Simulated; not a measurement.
# O6Ge2Cu2, PBE +U: a self-consistent calculation at fixed positions

Program: an electronic-structure code (development build), plane waves with its own PAW datasets. The cell is strained, with displaced atoms. It was generated, and needn't be a real material.

## Input

Lengths are in Å, energies in eV and positions fractional. Keys for the starting density, mixing and convergence are left out.

```yaml
crystal:
  lattice:
    - [4.78099, 0.161662, 0.028794]
    - [0.284673, 8.374525, 0.130544]
    - [0.017606, 0.045328, 2.850737]
  atoms:
    - { symbol: O, position: [0.8923, 0.234894, 0.978356] }
    - { symbol: O, position: [0.128578, 0.770577, 0.942113] }
    - { symbol: O, position: [0.265683, 0.08443, 0.509271] }
    - { symbol: O, position: [0.719267, 0.910484, 0.587804] }
    - { symbol: O, position: [0.303136, 0.404105, 0.531897] }
    - { symbol: O, position: [0.737387, 0.562163, 0.487415] }
    - { symbol: Ge, position: [0.088968, 0.243292, 0.496946] }
    - { symbol: Ge, position: [0.872053, 0.727561, 0.500621] }
    - { symbol: Cu, position: [0.489948, 0.006724, 0.922822], spin: 1.0 }
    - { symbol: Cu, position: [0.459479, 0.514514, 0.008297], spin: -1.0 }
kpoints:
  mp_grid: { grid: [4, 2, 6], shift: [0.0, 0.0, 0.5] }
magnetization:
  spin_polarized: true
scf:
  occupations: { method: fermi_dirac }
hamiltonian:
  pseudopotentials: { kind: paw }
  xc: pbe
  hubbard:
    projectors: all-electron-ortho-atomic
    sites: [{ species: Cu, l: d, u_eff: 4.99 }]
basis:
  ecutwfc: 420
```

## Result

- Free energy: -25234.7267 eV per cell, -2523.4727 eV per atom (its zero depends on the PAW datasets)
- Energy extrapolated to zero smearing: -25234.7256 eV per cell
- Valence electrons: 102
- k-points at the start of the run: 24
- Spin: collinear
- Total spin moment of the cell: about 0.0 μB

Electrons near each atom are the smooth valence density's integral over a sphere (radii in Å: O 0.95, Ge 1.40, Cu 1.40). The spheres may overlap, only waves up to 11 Å⁻¹ are summed, and the values aren't ionic charges. The spin moments are the program's own, from other spheres that don't overlap.

| Atom | Electrons | Spin moment, μB |
|---|---|---|
| O 1 | 5.92 | 0.00 |
| O 2 | 5.64 | 0.01 |
| O 3 | 6.13 | 0.09 |
| O 4 | 5.96 | 0.12 |
| O 5 | 5.82 | -0.14 |
| O 6 | 5.92 | -0.09 |
| Ge 7 | 16.28 | 0.00 |
| Ge 8 | 15.36 | 0.00 |
| Cu 9 | 20.08 | 0.61 |
| Cu 10 | 19.04 | -0.67 |

Long-wave Fourier components of the smooth valence density, as the integral over the cell of the density times exp(-iG·r), in electrons:

| h k l | d, Å | Re | Im |
|---|---|---|---|
| 0 1 0 | 8.357 | -0.10 | -0.17 |
| 1 0 0 | 4.772 | -10.8 | -3.44 |
| 1 1 0 | 4.270 | -16.4 | -1.80 |
| 0 2 0 | 4.178 | 10.7 | -6.52 |
| 1 -1 0 | 4.029 | 16.4 | 2.97 |
| 1 2 0 | 3.255 | -50.7 | -4.63 |
| 1 -2 0 | 3.044 | -51.7 | -4.13 |
| 0 0 1 | 2.850 | -0.19 | 10.9 |
| 0 3 0 | 2.786 | -1.03 | 2.67 |
| 0 1 1 | 2.723 | -0.41 | 10.6 |
| 0 1 -1 | 2.672 | 2.01 | -7.54 |
| 1 3 0 | 2.480 | -10.1 | 4.13 |
| 1 0 1 | 2.458 | -29.1 | -10.2 |
| 1 0 -1 | 2.435 | -29.0 | -0.57 |

This state isn't known to be the ground state.
